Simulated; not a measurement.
# Li6Ge2, a composed functional: a self-consistent calculation at fixed positions

Program: an electronic-structure code (development build), plane waves with its own PAW datasets. The cell is a known structure type with other elements put in, at an estimated volume. It was generated, and needn't be a real material.

## Input

Lengths are in Å, energies in eV and positions fractional. Keys for the starting density, mixing and convergence are left out.

```yaml
crystal:
  lattice:
    - [5.172132, 0.0, 0.0]
    - [-2.586066, 4.479203, 0.0]
    - [0.0, 0.0, 4.224558]
  atoms:
    - { symbol: Li, position: [0.839, 0.678, 0.25] }
    - { symbol: Li, position: [0.161, 0.839, 0.75] }
    - { symbol: Li, position: [0.322, 0.161, 0.25] }
    - { symbol: Li, position: [0.161, 0.322, 0.75] }
    - { symbol: Li, position: [0.839, 0.161, 0.25] }
    - { symbol: Li, position: [0.678, 0.839, 0.75] }
    - { symbol: Ge, position: [0.3333, 0.6667, 0.25] }
    - { symbol: Ge, position: [0.6666, 0.3333, 0.75] }
kpoints:
  mp_grid: { grid: [4, 4, 4], shift: [0.0, 0.0, 0.0] }
magnetization:
  spin_polarized: false
scf:
  occupations: { method: fermi_dirac }
  lower_state_search: "off"
hamiltonian:
  pseudopotentials: { kind: paw }
  xc:
    exchange: { pbe: { weight: 1.0, kappa: 1.222, mu: 0.2222 } }
    correlation: pbe
basis:
  ecutwfc: 420
```

## Result

- Free energy: -9832.9530 eV per cell, -1229.1191 eV per atom (its zero depends on the PAW datasets)
- Energy extrapolated to zero smearing: -9832.9030 eV per cell
- Valence electrons: 46
- k-points at the start of the run: 21
- Spin: not polarised

Electrons near each atom are the smooth valence density's integral over a sphere (radii in Å: Li 1.40, Ge 1.40). The spheres may overlap, only waves up to 11 Å⁻¹ are summed, and the values aren't ionic charges.

| Atom | Electrons |
|---|---|
| Li 1 | 3.12 |
| Li 2 | 3.12 |
| Li 3 | 3.12 |
| Li 4 | 3.12 |
| Li 5 | 3.12 |
| Li 6 | 3.12 |
| Ge 7 | 12.97 |
| Ge 8 | 12.97 |

Long-wave Fourier components of the smooth valence density, as its integral over the cell times exp(-iG·r), in electrons:

| h k l | d, Å | Re | Im |
|---|---|---|---|
| 0 1 0 | 4.479 | -8.75 | 0.00 |
| 1 0 0 | 4.479 | -8.76 | 0.00 |
| 1 -1 0 | 4.479 | -8.76 | 0.00 |
| 0 1 1 | 3.073 | 14.0 | 0.00 |
| 0 1 -1 | 3.073 | -14.0 | 0.00 |
| 1 0 1 | 3.073 | -14.0 | -0.01 |
| 1 0 -1 | 3.073 | 14.0 | 0.01 |
| 1 -1 1 | 3.073 | 14.0 | 0.01 |
| 1 -1 -1 | 3.073 | -14.0 | -0.01 |
| 1 1 0 | 2.586 | 14.1 | 0.01 |
| 1 -2 0 | 2.586 | 14.1 | 0.01 |
| 2 -1 0 | 2.586 | 14.1 | 0.01 |
| 0 2 0 | 2.240 | -12.7 | 0.00 |
| 2 0 0 | 2.240 | -12.6 | -0.01 |

This state isn't known to be the ground state.
